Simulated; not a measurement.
# Gd3Pd3Cd3, PBE: a self-consistent calculation at fixed positions

Program: an electronic-structure code (development build), plane waves with its own PAW datasets. The cell matches entry 1535517 of the Crystallography Open Database, at 1.036 times its volume per atom.

## Input

Lengths are in Å, energies in eV and positions fractional. Keys for the starting density, mixing and convergence are left out.

```yaml
crystal:
  lattice:
    - [3.836624, 6.645224, 0.0]
    - [-3.836624, 6.645224, 0.0]
    - [0.0, 0.0, 3.96495]
  atoms:
    - { symbol: Gd, position: [0.59347, 0.40653, 0.0] }
    - { symbol: Gd, position: [0.40653, 0.0, 0.0] }
    - { symbol: Gd, position: [0.0, 0.59347, 0.0] }
    - { symbol: Pd, position: [0.0, 0.0, 0.0] }
    - { symbol: Pd, position: [0.6667, 0.6666, 0.5] }
    - { symbol: Pd, position: [0.3333, 0.3334, 0.5] }
    - { symbol: Cd, position: [0.25365, 0.74635, 0.5] }
    - { symbol: Cd, position: [0.74635, 0.0, 0.5] }
    - { symbol: Cd, position: [0.0, 0.25365, 0.5] }
kpoints:
  mp_grid: { grid: [3, 3, 5], shift: [0.0, 0.0, 0.5] }
magnetization:
  spin_polarized: false
scf:
  occupations: { method: fermi_dirac }
  lower_state_search: "off"
hamiltonian:
  pseudopotentials: { kind: paw }
  xc: pbe
basis:
  ecutwfc: 420
```

## Result

- Free energy: -73663.7212 eV per cell, -8184.8579 eV per atom (its zero depends on the PAW datasets)
- Energy extrapolated to zero smearing: -73662.3879 eV per cell
- Valence electrons: 168
- k-points at the start of the run: 12
- Spin: not polarised

Electrons near each atom are the smooth valence density's integral over a sphere (radii in Å: Gd 1.40, Pd 1.40, Cd 1.40). The spheres may overlap, only waves up to 11 Å⁻¹ are summed, and the values aren't ionic charges.

| Atom | Electrons |
|---|---|
| Gd 1 | 15.82 |
| Gd 2 | 15.82 |
| Gd 3 | 15.82 |
| Pd 4 | 17.35 |
| Pd 5 | 17.30 |
| Pd 6 | 17.30 |
| Cd 7 | 18.85 |
| Cd 8 | 18.85 |
| Cd 9 | 18.85 |

Long-wave Fourier components of the smooth valence density, as its integral over the cell times exp(-iG·r), in electrons:

| h k l | d, Å | Re | Im |
|---|---|---|---|
| 0 1 0 | 6.645 | 6.93 | 0.00 |
| 1 0 0 | 6.645 | 6.95 | 0.00 |
| 1 1 0 | 6.645 | 6.95 | 0.00 |
| 0 0 1 | 3.965 | -22.6 | 0.00 |
| 1 2 0 | 3.837 | 8.89 | 6.18 |
| 1 -1 0 | 3.837 | 8.89 | 6.18 |
| 2 1 0 | 3.837 | 8.89 | -6.18 |
| 0 1 1 | 3.405 | 4.03 | 0.00 |
| 0 1 -1 | 3.405 | 4.03 | 0.00 |
| 1 0 1 | 3.405 | 4.01 | 0.00 |
| 1 0 -1 | 3.405 | 4.01 | 0.00 |
| 1 1 1 | 3.405 | 4.01 | 0.00 |
| 1 1 -1 | 3.405 | 4.01 | 0.00 |
| 0 2 0 | 3.323 | 5.93 | 0.00 |

This state isn't known to be the ground state.
